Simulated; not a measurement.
# Y2Ti4, r2SCAN: a self-consistent calculation at fixed positions

Program: an electronic-structure code (development build), plane waves with its own PAW datasets. The cell is a known structure type with other elements put in, at an estimated volume. It was generated, and needn't be a real material.

## Input

Lengths are in Å, energies in eV and positions fractional. Keys for the starting density, mixing and convergence are left out.

```yaml
crystal:
  lattice:
    - [0.0, 3.722913, 3.722913]
    - [3.722913, 0.0, 3.722913]
    - [3.722913, 3.722913, 0.0]
  atoms:
    - { symbol: "Y", position: [0.0, 0.0, 0.0] }
    - { symbol: "Y", position: [0.25, 0.25, 0.25] }
    - { symbol: Ti, position: [0.625, 0.625, 0.625] }
    - { symbol: Ti, position: [0.125, 0.625, 0.625] }
    - { symbol: Ti, position: [0.625, 0.625, 0.125] }
    - { symbol: Ti, position: [0.625, 0.125, 0.625] }
kpoints:
  mp_grid: { grid: [4, 4, 4], shift: [0.0, 0.0, 0.0] }
magnetization:
  spin_polarized: false
scf:
  occupations: { method: fermi_dirac }
  lower_state_search: "off"
hamiltonian:
  pseudopotentials: { kind: paw }
  xc: r2scan
basis:
  ecutwfc: 500
```

## Result

- Free energy: -17732.2944 eV per cell, -2955.3824 eV per atom (its zero depends on the PAW datasets)
- Energy extrapolated to zero smearing: -17732.0560 eV per cell
- Valence electrons: 70
- k-points at the start of the run: 8
- Spin: not polarised

Electrons near each atom are the smooth valence density's integral over a sphere (radii in Å: Y 1.40, Ti 1.40). The spheres may overlap, only waves up to 11 Å⁻¹ are summed, and the values aren't ionic charges.

| Atom | Electrons |
|---|---|
| Y 1 | 9.26 |
| Y 2 | 9.26 |
| Ti 3 | 11.33 |
| Ti 4 | 11.33 |
| Ti 5 | 11.33 |
| Ti 6 | 11.33 |

Long-wave Fourier components of the smooth valence density, as its integral over the cell times exp(-iG·r), in electrons:

| h k l | d, Å | Re | Im |
|---|---|---|---|
| 0 0 1 | 4.299 | -5.64 | 5.64 |
| 0 1 0 | 4.299 | -5.64 | 5.64 |
| 1 0 0 | 4.299 | -5.64 | 5.64 |
| 1 1 1 | 4.299 | -5.64 | -5.64 |
| 1 2 1 | 2.632 | 9.04 | 0.00 |
| 2 1 1 | 2.632 | 9.04 | 0.00 |
| 0 1 -1 | 2.632 | 9.04 | 0.00 |
| 1 0 -1 | 2.632 | 9.04 | 0.00 |
| 1 1 2 | 2.632 | 9.04 | 0.00 |
| 1 -1 0 | 2.632 | 9.04 | 0.00 |
| 1 2 2 | 2.245 | 11.4 | -11.4 |
| 2 1 2 | 2.245 | 11.4 | -11.4 |
| 0 1 2 | 2.245 | 11.4 | 11.4 |
| 0 2 1 | 2.245 | 11.4 | 11.4 |

This state isn't known to be the ground state.
